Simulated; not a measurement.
# BeTe, PBE with spin-orbit coupling: a self-consistent calculation at fixed positions

Program: an electronic-structure code (development build), plane waves with its own PAW datasets. The cell matches entry 9008838 of the Crystallography Open Database, at 1.025 times its volume per atom.

## Input

Lengths are in Å, energies in eV and positions fractional. Keys for the starting density, mixing and convergence are left out.

```yaml
crystal:
  lattice:
    - [0.0, 2.79319086, 2.79319086]
    - [2.79319086, 0.0, 2.79319086]
    - [2.79319086, 2.79319086, 0.0]
  atoms:
    - { symbol: Be, position: [0.0, 0.0, 0.0] }
    - { symbol: Te, position: [0.25, 0.25, 0.25] }
kpoints:
  mp_grid: { grid: [6, 6, 6], shift: [0.0, 0.0, 0.0] }
magnetization:
  noncollinear: true
  spin_orbit: true
scf:
  occupations: { method: fermi_dirac, width: 0.1496 }
hamiltonian:
  pseudopotentials: { kind: paw_fr }
  xc: pbe
basis:
  ecutwfc: 420
```

## Result

- Free energy: -7076.1248 eV per cell, -3538.0624 eV per atom (its zero depends on the PAW datasets)
- Energy extrapolated to zero smearing: -7076.1247 eV per cell
- Valence electrons: 18
- k-points at the start of the run: 16
- Spin: spinor wavefunctions, with every site's spin moment under 0.01 μB

Electrons near each atom are the smooth valence density's integral over a sphere (radii in Å: Be 1.31, Te 1.40). The spheres may overlap, only waves up to 11 Å⁻¹ are summed, and the values aren't ionic charges.

| Atom | Electrons |
|---|---|
| Be 1 | 1.99 |
| Te 2 | 14.32 |

Long-wave Fourier components of the smooth valence density, as its integral over the cell times exp(-iG·r), in electrons:

| h k l | d, Å | Re | Im |
|---|---|---|---|
| 1 1 1 | 3.225 | 0.68 | 10.0 |
| 0 0 1 | 3.225 | 0.68 | -10.0 |
| 0 1 0 | 3.225 | 0.68 | -10.0 |
| 1 0 0 | 3.225 | 0.68 | -10.0 |
| 0 1 1 | 2.793 | -8.38 | 0.00 |
| 1 0 1 | 2.793 | -8.38 | 0.00 |
| 1 1 0 | 2.793 | -8.38 | 0.00 |
| 1 1 2 | 1.975 | 5.89 | 0.00 |
| 1 2 1 | 1.975 | 5.89 | 0.00 |
| 1 -1 0 | 1.975 | 5.89 | 0.00 |
| 2 1 1 | 1.975 | 5.89 | 0.00 |
| 0 1 -1 | 1.975 | 5.89 | 0.00 |
| 1 0 -1 | 1.975 | 5.89 | 0.00 |
| 0 1 2 | 1.684 | -0.10 | 4.59 |

This state isn't known to be the ground state.
